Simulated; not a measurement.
# PtN2Ca6Tl3, r2SCAN: a self-consistent calculation at fixed positions

Program: an electronic-structure code (development build), plane waves with its own PAW datasets. The cell is a crystal's, with a point defect. It was generated, and needn't be a real material.

## Input

Lengths are in Å, energies in eV and positions fractional. Keys for the starting density, mixing and convergence are left out.

```yaml
crystal:
  lattice:
    - [4.826329, -0.037593, -0.023595]
    - [2.508145, -12.297248, -0.134276]
    - [0.023499, -0.048278, -4.922368]
  atoms:
    - { symbol: Pt, position: [0.00772, 0.986312, 0.983435] }
    - { symbol: "N", position: [0.123129, 0.79546, 0.008406] }
    - { symbol: "N", position: [0.913634, 0.205702, 0.004982] }
    - { symbol: Ca, position: [0.440099, 0.196854, 0.993398] }
    - { symbol: Ca, position: [0.599386, 0.801316, 0.978357] }
    - { symbol: Ca, position: [0.254161, 0.596162, 0.99335] }
    - { symbol: Ca, position: [0.814511, 0.389587, 0.024096] }
    - { symbol: Tl, position: [0.310543, 0.420561, 0.520504] }
    - { symbol: Tl, position: [0.67847, 0.581666, 0.523132] }
    - { symbol: Tl, position: [0.469726, 0.004529, 0.510148] }
    - { symbol: Ca, position: [0.090136, 0.791407, 0.476457] }
    - { symbol: Ca, position: [0.885307, 0.213377, 0.497076] }
kpoints:
  mp_grid: { grid: [4, 2, 4], shift: [0.5, 0.0, 0.0] }
magnetization:
  spin_polarized: false
scf:
  occupations: { method: fermi_dirac }
  lower_state_search: "off"
hamiltonian:
  pseudopotentials: { kind: paw }
  xc: r2scan
basis:
  ecutwfc: 500
```

## Result

- Free energy: -58618.7377 eV per cell, -4884.8948 eV per atom (its zero depends on the PAW datasets)
- Energy extrapolated to zero smearing: -58618.6591 eV per cell
- Valence electrons: 127
- k-points at the start of the run: 16
- Spin: not polarised

Electrons near each atom are the smooth valence density's integral over a sphere (radii in Å: Pt 1.40, N 1.02, Ca 1.40, Tl 1.40). The spheres may overlap, only waves up to 11 Å⁻¹ are summed, and the values aren't ionic charges.

| Atom | Electrons |
|---|---|
| Pt 1 | 16.68 |
| N 2 | 4.74 |
| N 3 | 4.73 |
| Ca 4 | 8.51 |
| Ca 5 | 8.51 |
| Ca 6 | 8.48 |
| Ca 7 | 8.54 |
| Tl 8 | 11.40 |
| Tl 9 | 11.40 |
| Tl 10 | 11.26 |
| Ca 11 | 8.49 |
| Ca 12 | 8.47 |

Long-wave Fourier components of the smooth valence density, as its integral over the cell times exp(-iG·r), in electrons:

| h k l | d, Å | Re | Im |
|---|---|---|---|
| 0 1 0 | 12.276 | 6.37 | 0.57 |
| 0 2 0 | 6.138 | 6.91 | 2.69 |
| 0 0 1 | 4.921 | 8.99 | 3.83 |
| 1 1 0 | 4.749 | 17.4 | -1.09 |
| 1 0 0 | 4.721 | 5.52 | -1.71 |
| 0 1 1 | 4.599 | 12.7 | 1.35 |
| 0 1 -1 | 4.537 | 14.1 | 0.59 |
| 1 2 0 | 4.185 | -0.64 | 1.73 |
| 1 -1 0 | 4.129 | 3.15 | -0.96 |
| 0 3 0 | 4.092 | -1.03 | 3.74 |
| 0 2 1 | 3.877 | -5.96 | 6.11 |
| 0 2 -1 | 3.803 | -8.44 | -0.72 |
| 1 3 0 | 3.469 | -5.76 | -0.15 |
| 1 1 1 | 3.440 | 14.4 | -0.77 |

This state isn't known to be the ground state.
